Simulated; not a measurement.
# Br6Au2Rb2, LDA: a self-consistent calculation at fixed positions

Program: an electronic-structure code (development build), plane waves with its own PAW datasets. The cell is a slab in vacuum. It was generated, and needn't be a real material.

## Input

Lengths are in Å, energies in eV and positions fractional. Keys for the starting density, mixing and convergence are left out.

```yaml
crystal:
  lattice:
    - [8.352961, 0.0, 0.0]
    - [-3.142749, -6.646898, 0.0]
    - [0.0, 0.0, 15.131002]
  atoms:
    - { symbol: Br, position: [0.827861, 0.992354, 0.273191] }
    - { symbol: Br, position: [0.385823, 0.715015, 0.033035] }
    - { symbol: Au, position: [0.094442, 0.851153, 0.149882] }
    - { symbol: Rb, position: [0.789285, 0.242197, 0.062878] }
    - { symbol: Rb, position: [0.391889, 0.516569, 0.230173] }
    - { symbol: Au, position: [0.703591, 0.167382, 0.359429] }
    - { symbol: Br, position: [0.309022, 0.993313, 0.253888] }
    - { symbol: Br, position: [0.992363, 0.543026, 0.211991] }
    - { symbol: Br, position: [0.879184, 0.720357, 0.052819] }
    - { symbol: Br, position: [0.210759, 0.181914, 0.078132] }
kpoints:
  mp_grid: { grid: [3, 3, 1], shift: [0.0, 0.0, 0.0] }
magnetization:
  spin_polarized: false
scf:
  occupations: { method: gaussian, width: 0.0353 }
  lower_state_search: "off"
hamiltonian:
  pseudopotentials: { kind: paw }
  xc: lda
basis:
  ecutwfc: 420
```

## Result

- Free energy: -48237.5759 eV per cell, -4823.7576 eV per atom (its zero depends on the PAW datasets)
- Energy extrapolated to zero smearing: -48237.5759 eV per cell
- Valence electrons: 98
- k-points at the start of the run: 5
- Spin: not polarised

Electrons near each atom are the smooth valence density's integral over a sphere (radii in Å: Br 1.40, Au 1.40, Rb 1.40). The spheres may overlap, only waves up to 11 Å⁻¹ are summed, and the values aren't ionic charges.

| Atom | Electrons |
|---|---|
| Br 1 | 6.06 |
| Br 2 | 5.98 |
| Au 3 | 18.39 |
| Rb 4 | 7.44 |
| Rb 5 | 7.44 |
| Au 6 | 17.69 |
| Br 7 | 6.24 |
| Br 8 | 6.28 |
| Br 9 | 6.34 |
| Br 10 | 6.07 |

Long-wave Fourier components of the smooth valence density, as its integral over the cell times exp(-iG·r), in electrons:

| h k l | d, Å | Re | Im |
|---|---|---|---|
| 0 0 1 | 15.131 | 27.8 | -68.1 |
| 0 0 2 | 7.566 | -14.3 | -18.9 |
| 1 0 0 | 7.551 | 13.3 | 3.50 |
| 1 0 1 | 6.757 | 14.9 | -25.9 |
| 1 0 -1 | 6.757 | 13.2 | -5.60 |
| 0 1 0 | 6.647 | 17.8 | 0.95 |
| 1 -1 0 | 6.574 | -16.5 | -8.51 |
| 0 1 1 | 6.086 | -2.41 | 3.19 |
| 0 1 -1 | 6.086 | -2.64 | 31.3 |
| 1 -1 1 | 6.029 | 0.82 | 0.29 |
| 1 -1 -1 | 6.029 | 16.3 | -22.2 |
| 1 0 2 | 5.345 | -26.5 | -15.2 |
| 1 0 -2 | 5.345 | 22.3 | 25.7 |
| 0 0 3 | 5.044 | 5.86 | -11.1 |

This state isn't known to be the ground state.
